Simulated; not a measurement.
# Li2GeTeO6N, PBE: a self-consistent calculation at fixed positions

Program: an electronic-structure code (development build), plane waves with its own PAW datasets. The cell is a crystal's, with a point defect. It was generated, and needn't be a real material.

## Input

Lengths are in Å, energies in eV and positions fractional. Keys for the starting density, mixing and convergence are left out.

```yaml
crystal:
  lattice:
    - [2.508024, 4.407175, 0.016592]
    - [-2.574203, 4.445384, 0.017133]
    - [0.021543, -2.93223, 4.89556]
  atoms:
    - { symbol: Li, position: [0.317836, 0.28982, 0.905104] }
    - { symbol: Li, position: [0.027246, 0.036256, 0.095408] }
    - { symbol: Ge, position: [0.508485, 0.502558, 0.518799] }
    - { symbol: Te, position: [0.83249, 0.831813, 0.488869] }
    - { symbol: O, position: [0.86695, 0.623949, 0.730186] }
    - { symbol: O, position: [0.235307, 0.87793, 0.730734] }
    - { symbol: O, position: [0.619093, 0.249087, 0.731481] }
    - { symbol: O, position: [0.098674, 0.450073, 0.272017] }
    - { symbol: O, position: [0.71251, 0.099716, 0.271125] }
    - { symbol: O, position: [0.461057, 0.710288, 0.277109] }
    - { symbol: "N", position: [0.735857, 0.635687, 0.953933] }
kpoints:
  mp_grid: { grid: [4, 4, 4], shift: [0.5, 0.0, 0.5] }
magnetization:
  spin_polarized: false
scf:
  occupations: { method: fermi_dirac }
  lower_state_search: "off"
hamiltonian:
  pseudopotentials: { kind: paw }
  xc: pbe
basis:
  ecutwfc: 420
```

## Result

- Free energy: -15464.7181 eV per cell, -1405.8835 eV per atom (its zero depends on the PAW datasets)
- Energy extrapolated to zero smearing: -15464.6453 eV per cell
- Valence electrons: 77
- k-points at the start of the run: 32
- Spin: not polarised

Electrons near each atom are the smooth valence density's integral over a sphere (radii in Å: Li 1.40, Ge 1.40, Te 1.40, O 0.95, N 1.02). The spheres may overlap, only waves up to 11 Å⁻¹ are summed, and the values aren't ionic charges.

| Atom | Electrons |
|---|---|
| Li 1 | 2.92 |
| Li 2 | 2.97 |
| Ge 3 | 14.16 |
| Te 4 | 15.07 |
| O 5 | 5.78 |
| O 6 | 5.73 |
| O 7 | 5.74 |
| O 8 | 5.72 |
| O 9 | 5.74 |
| O 10 | 5.72 |
| N 11 | 4.52 |

Long-wave Fourier components of the smooth valence density, as its integral over the cell times exp(-iG·r), in electrons:

| h k l | d, Å | Re | Im |
|---|---|---|---|
| 0 0 1 | 4.907 | -20.4 | 1.65 |
| 0 1 0 | 4.252 | -8.31 | 13.1 |
| 1 1 -1 | 4.229 | -9.73 | -13.2 |
| 1 0 0 | 4.201 | -6.41 | 15.1 |
| 1 1 0 | 3.806 | 4.50 | 8.15 |
| 0 1 -1 | 3.793 | 5.26 | -7.63 |
| 1 0 -1 | 3.757 | 7.05 | -7.09 |
| 0 1 1 | 2.838 | 3.50 | -9.15 |
| 1 0 1 | 2.822 | 4.92 | -8.12 |
| 1 1 -2 | 2.819 | 3.01 | 10.5 |
| 1 2 -1 | 2.568 | 10.3 | -0.67 |
| 1 -1 0 | 2.541 | 11.7 | -2.27 |
| 2 1 -1 | 2.535 | 10.7 | -3.29 |
| 1 1 1 | 2.460 | -4.90 | -6.32 |

This state isn't known to be the ground state.
